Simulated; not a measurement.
# RbF2H, a composed functional: a self-consistent calculation at fixed positions

Program: an electronic-structure code (development build), plane waves with its own PAW datasets. The cell is a known structure type with other elements put in, then strained and with its atoms displaced. It was generated, and needn't be a real material.

## Input

Lengths are in Å, energies in eV and positions fractional. Keys for the starting density, mixing and convergence are left out.

```yaml
crystal:
  lattice:
    - [0.004181, -2.139075, 3.341427]
    - [1.359763, -1.625096, -3.327199]
    - [5.870483, -0.012904, -0.000837]
  atoms:
    - { symbol: Rb, position: [0.973931, 0.957674, 0.97563] }
    - { symbol: F, position: [0.609222, 0.161648, 0.277738] }
    - { symbol: F, position: [0.374583, 0.820651, 0.760048] }
    - { symbol: H, position: [0.51749, 0.962511, 0.506627] }
kpoints:
  mp_grid: { grid: [5, 6, 4], shift: [0.5, 0.0, 0.0] }
magnetization:
  spin_polarized: false
scf:
  occupations: { method: fermi_dirac, width: 0.0277 }
  lower_state_search: "off"
hamiltonian:
  pseudopotentials: { kind: paw }
  xc: { exchange: { pbe: 0.35, slater: 0.65 }, correlation: pbe }
basis:
  ecutwfc: 420
```

## Result

- Free energy: -4780.8026 eV per cell, -1195.2006 eV per atom (its zero depends on the PAW datasets)
- Energy extrapolated to zero smearing: -4780.8026 eV per cell
- Valence electrons: 24
- k-points at the start of the run: 62
- Spin: not polarised

Electrons near each atom are the smooth valence density's integral over a sphere (radii in Å: Rb 1.40, F 0.96, H 0.66). The spheres may overlap, only waves up to 11 Å⁻¹ are summed, and the values aren't ionic charges.

| Atom | Electrons |
|---|---|
| Rb 1 | 7.53 |
| F 2 | 6.67 |
| F 3 | 6.68 |
| H 4 | 0.57 |

Long-wave Fourier components of the smooth valence density, as the integral over the cell of the density times exp(-iG·r), in electrons:

| h k l | d, Å | Re | Im |
|---|---|---|---|
| 0 0 1 | 5.387 | 5.28 | 1.15 |
| 1 0 0 | 3.387 | -4.35 | 0.38 |
| 0 1 1 | 3.372 | -6.58 | 2.54 |
| 1 -1 0 | 3.333 | -6.69 | -0.25 |
| 1 0 1 | 3.182 | 12.8 | 0.77 |
| 0 1 0 | 3.160 | 10.2 | 1.59 |
| 1 -1 -1 | 3.152 | 9.04 | -0.71 |
| 0 0 2 | 2.694 | -6.22 | 3.48 |
| 1 0 -1 | 2.631 | -2.48 | -1.05 |
| 0 1 2 | 2.630 | -0.49 | 2.58 |
| 1 -1 1 | 2.597 | 0.98 | 0.40 |
| 1 0 2 | 2.362 | 8.27 | 0.19 |
| 1 -1 -2 | 2.356 | 10.5 | 0.89 |
| 0 1 -1 | 2.349 | 10.3 | 1.61 |

This state isn't known to be the ground state.
